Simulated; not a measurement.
# Si4Ca2Cu4, r2SCAN: a self-consistent calculation at fixed positions

Program: an electronic-structure code (development build), plane waves with its own PAW datasets. The cell is strained, with displaced atoms. It was generated, and needn't be a real material.

## Input

Lengths are in Å, energies in eV and positions fractional. Keys for the starting density, mixing and convergence are left out.

```yaml
crystal:
  lattice:
    - [0.0302, 8.158254, 0.056992]
    - [4.10723, 0.0151, -0.009878]
    - [2.073391, 2.011846, -5.041306]
  atoms:
    - { symbol: Si, position: [0.20391, 0.38957, 0.221896] }
    - { symbol: Si, position: [0.695942, 0.403955, 0.226098] }
    - { symbol: Si, position: [0.319583, 0.620882, 0.765048] }
    - { symbol: Si, position: [0.814168, 0.594465, 0.784163] }
    - { symbol: Ca, position: [0.016364, 0.998951, 0.00632] }
    - { symbol: Ca, position: [0.517314, 0.025179, 0.982421] }
    - { symbol: Cu, position: [0.38489, 0.283446, 0.478198] }
    - { symbol: Cu, position: [0.875868, 0.242319, 0.506819] }
    - { symbol: Cu, position: [0.133997, 0.759527, 0.499893] }
    - { symbol: Cu, position: [0.614401, 0.743775, 0.509129] }
kpoints:
  mp_grid: { grid: [3, 5, 4], shift: [0.5, 0.5, 0.0] }
magnetization:
  spin_polarized: false
scf:
  occupations: { method: fermi_dirac, width: 0.0104 }
  lower_state_search: "off"
hamiltonian:
  pseudopotentials: { kind: paw }
  xc: r2scan
basis:
  ecutwfc: 500
```

## Result

- Free energy: -32728.4508 eV per cell, -3272.8451 eV per atom (its zero depends on the PAW datasets)
- Energy extrapolated to zero smearing: -32728.4506 eV per cell
- Valence electrons: 112
- k-points at the start of the run: 31
- Spin: not polarised

Electrons near each atom are the smooth valence density's integral over a sphere (radii in Å: Si 1.40, Ca 1.40, Cu 1.40). The spheres may overlap, only waves up to 11 Å⁻¹ are summed, and the values aren't ionic charges.

| Atom | Electrons |
|---|---|
| Si 1 | 3.51 |
| Si 2 | 3.56 |
| Si 3 | 3.57 |
| Si 4 | 3.53 |
| Ca 5 | 8.51 |
| Ca 6 | 8.55 |
| Cu 7 | 18.69 |
| Cu 8 | 18.59 |
| Cu 9 | 18.62 |
| Cu 10 | 18.68 |

Long-wave Fourier components of the smooth valence density, as its integral over the cell times exp(-iG·r), in electrons:

| h k l | d, Å | Re | Im |
|---|---|---|---|
| 1 0 0 | 7.601 | -2.53 | -0.79 |
| 1 0 1 | 5.158 | -0.71 | 1.37 |
| 0 0 1 | 5.050 | -51.2 | -0.08 |
| 0 1 1 | 3.811 | 7.79 | -0.51 |
| 2 0 0 | 3.800 | 10.1 | -2.12 |
| 0 1 0 | 3.798 | 5.22 | -0.61 |
| 2 0 1 | 3.764 | 7.33 | -1.89 |
| 1 0 -1 | 3.641 | 4.59 | 0.40 |
| 1 1 1 | 3.619 | -3.33 | 0.72 |
| 1 -1 0 | 3.592 | 1.82 | 1.45 |
| 1 1 0 | 3.231 | 6.36 | 1.28 |
| 1 -1 -1 | 3.228 | 0.79 | -0.92 |
| 2 1 1 | 2.905 | -42.5 | 0.54 |
| 2 -1 0 | 2.883 | -42.7 | -2.80 |

This state isn't known to be the ground state.
